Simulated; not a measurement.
# Sr2O6NH3, PBE: a self-consistent calculation at fixed positions

Program: an electronic-structure code (development build), plane waves with its own PAW datasets. The cell is strained, with displaced atoms. It was generated, and needn't be a real material.

## Input

Lengths are in Å, energies in eV and positions fractional. Keys for the starting density, mixing and convergence are left out.

```yaml
crystal:
  lattice:
    - [3.275961, 5.779702, -0.102472]
    - [-3.302562, 5.79506, 0.017656]
    - [-0.064732, -0.026387, 3.598535]
  atoms:
    - { symbol: Sr, position: [0.665945, 0.666388, 0.983358] }
    - { symbol: Sr, position: [0.332183, 0.335476, 0.004771] }
    - { symbol: O, position: [0.001916, 0.186741, 0.00518] }
    - { symbol: O, position: [0.197377, 0.807929, 0.992511] }
    - { symbol: O, position: [0.812425, 0.001581, 0.009887] }
    - { symbol: "N", position: [0.006529, 0.997437, 0.003239] }
    - { symbol: O, position: [0.453813, 0.996906, 0.494707] }
    - { symbol: O, position: [0.000552, 0.540386, 0.496696] }
    - { symbol: O, position: [0.547877, 0.452315, 0.497053] }
    - { symbol: H, position: [0.309688, 0.998255, 0.50088] }
    - { symbol: H, position: [0.006972, 0.692372, 0.505021] }
    - { symbol: H, position: [0.691841, 0.30695, 0.50505] }
kpoints:
  mp_grid: { grid: [3, 3, 5], shift: [0.0, 0.0, 0.5] }
magnetization:
  spin_polarized: false
scf:
  occupations: { method: fermi_dirac }
  lower_state_search: "off"
hamiltonian:
  pseudopotentials: { kind: paw }
  xc: pbe
total_charge: 2
basis:
  ecutwfc: 420
```

## Result

- Free energy: -10936.1916 eV per cell, -911.3493 eV per atom (its zero depends on the PAW datasets)
- Energy extrapolated to zero smearing: -10936.0083 eV per cell
- Valence electrons: 62
- k-points at the start of the run: 23
- Spin: not polarised

Electrons near each atom are the smooth valence density's integral over a sphere (radii in Å: Sr 1.40, O 0.95, N 1.02, H 0.66). The spheres may overlap, only waves up to 11 Å⁻¹ are summed, and the values aren't ionic charges.

| Atom | Electrons |
|---|---|
| Sr 1 | 7.95 |
| Sr 2 | 7.95 |
| O 3 | 5.88 |
| O 4 | 5.88 |
| O 5 | 5.81 |
| N 6 | 6.62 |
| O 7 | 5.69 |
| O 8 | 5.62 |
| O 9 | 5.69 |
| H 10 | 1.09 |
| H 11 | 0.88 |
| H 12 | 1.09 |

Long-wave Fourier components of the smooth valence density, as its integral over the cell times exp(-iG·r), in electrons:

| h k l | d, Å | Re | Im |
|---|---|---|---|
| 1 1 0 | 5.787 | 1.34 | -0.60 |
| 0 1 0 | 5.729 | 0.99 | 0.00 |
| 1 0 0 | 5.705 | 0.94 | -0.39 |
| 0 0 1 | 3.596 | 12.3 | -0.20 |
| 1 2 0 | 3.335 | 8.17 | -1.48 |
| 2 1 0 | 3.320 | 7.31 | 1.16 |
| 1 -1 0 | 3.288 | 7.31 | -0.97 |
| 1 0 -1 | 3.097 | 9.97 | -0.06 |
| 0 1 1 | 3.080 | 9.00 | -0.29 |
| 1 1 -1 | 3.075 | 9.42 | 0.02 |
| 1 1 1 | 3.035 | 10.7 | -0.05 |
| 0 1 -1 | 3.013 | 10.7 | 0.66 |
| 1 0 1 | 2.990 | 9.55 | -0.61 |
| 2 2 0 | 2.893 | 7.86 | 0.11 |

This state isn't known to be the ground state.
